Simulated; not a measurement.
# Pd3Sb3Ce3, PBE: a self-consistent calculation at fixed positions

Program: an electronic-structure code (development build), plane waves with its own PAW datasets. The cell is a known structure type with other elements put in, then strained and with its atoms displaced. It was generated, and needn't be a real material.

## Input

Lengths are in Å, energies in eV and positions fractional. Keys for the starting density, mixing and convergence are left out.

```yaml
crystal:
  lattice:
    - [7.939746, -0.105674, -0.141342]
    - [-4.061389, 6.630917, 0.097357]
    - [-0.071446, 0.015576, 3.923846]
  atoms:
    - { symbol: Pd, position: [0.992868, 0.984345, 0.511093] }
    - { symbol: Sb, position: [0.260709, 0.001946, 0.987554] }
    - { symbol: Sb, position: [0.774386, 0.776076, 0.986674] }
    - { symbol: Sb, position: [0.029751, 0.277334, 0.986276] }
    - { symbol: Pd, position: [0.306353, 0.630419, 0.983667] }
    - { symbol: Pd, position: [0.656841, 0.307293, 0.014931] }
    - { symbol: Ce, position: [0.595349, 0.019406, 0.503413] }
    - { symbol: Ce, position: [0.423054, 0.430866, 0.469514] }
    - { symbol: Ce, position: [0.967989, 0.572207, 0.508255] }
kpoints:
  mp_grid: { grid: [3, 3, 5], shift: [0.0, 0.0, 0.0] }
magnetization:
  spin_polarized: false
scf:
  occupations: { method: fermi_dirac }
  lower_state_search: "off"
hamiltonian:
  pseudopotentials: { kind: paw }
  xc: pbe
basis:
  ecutwfc: 420
```

## Result

- Free energy: -60104.9602 eV per cell, -6678.3289 eV per atom (its zero depends on the PAW datasets)
- Energy extrapolated to zero smearing: -60104.5985 eV per cell
- Valence electrons: 135
- k-points at the start of the run: 23
- Spin: not polarised

Electrons near each atom are the smooth valence density's integral over a sphere (radii in Å: Pd 1.40, Sb 1.40, Ce 1.40). The spheres may overlap, only waves up to 11 Å⁻¹ are summed, and the values aren't ionic charges.

| Atom | Electrons |
|---|---|
| Pd 1 | 17.54 |
| Sb 2 | 13.20 |
| Sb 3 | 13.30 |
| Sb 4 | 13.31 |
| Pd 5 | 17.45 |
| Pd 6 | 17.45 |
| Ce 7 | 9.40 |
| Ce 8 | 9.38 |
| Ce 9 | 9.40 |

Long-wave Fourier components of the smooth valence density, as its integral over the cell times exp(-iG·r), in electrons:

| h k l | d, Å | Re | Im |
|---|---|---|---|
| 1 -1 0 | 6.876 | 5.50 | -0.34 |
| 1 0 0 | 6.714 | 8.71 | -0.69 |
| 0 1 0 | 6.576 | 4.60 | -2.91 |
| 2 -1 0 | 3.967 | 27.7 | 9.15 |
| 0 0 1 | 3.922 | 26.1 | 2.98 |
| 1 -2 0 | 3.882 | 21.7 | -21.9 |
| 1 1 0 | 3.794 | 17.7 | 4.05 |
| 1 -1 -1 | 3.459 | -10.6 | 2.09 |
| 2 -2 0 | 3.438 | 1.48 | 3.54 |
| 1 0 -1 | 3.426 | -11.5 | -8.68 |
| 0 1 1 | 3.379 | -14.4 | -1.42 |
| 0 1 -1 | 3.358 | -9.03 | -5.37 |
| 2 0 0 | 3.357 | -1.80 | -0.03 |
| 1 -1 1 | 3.357 | -14.5 | 2.79 |

This state isn't known to be the ground state.
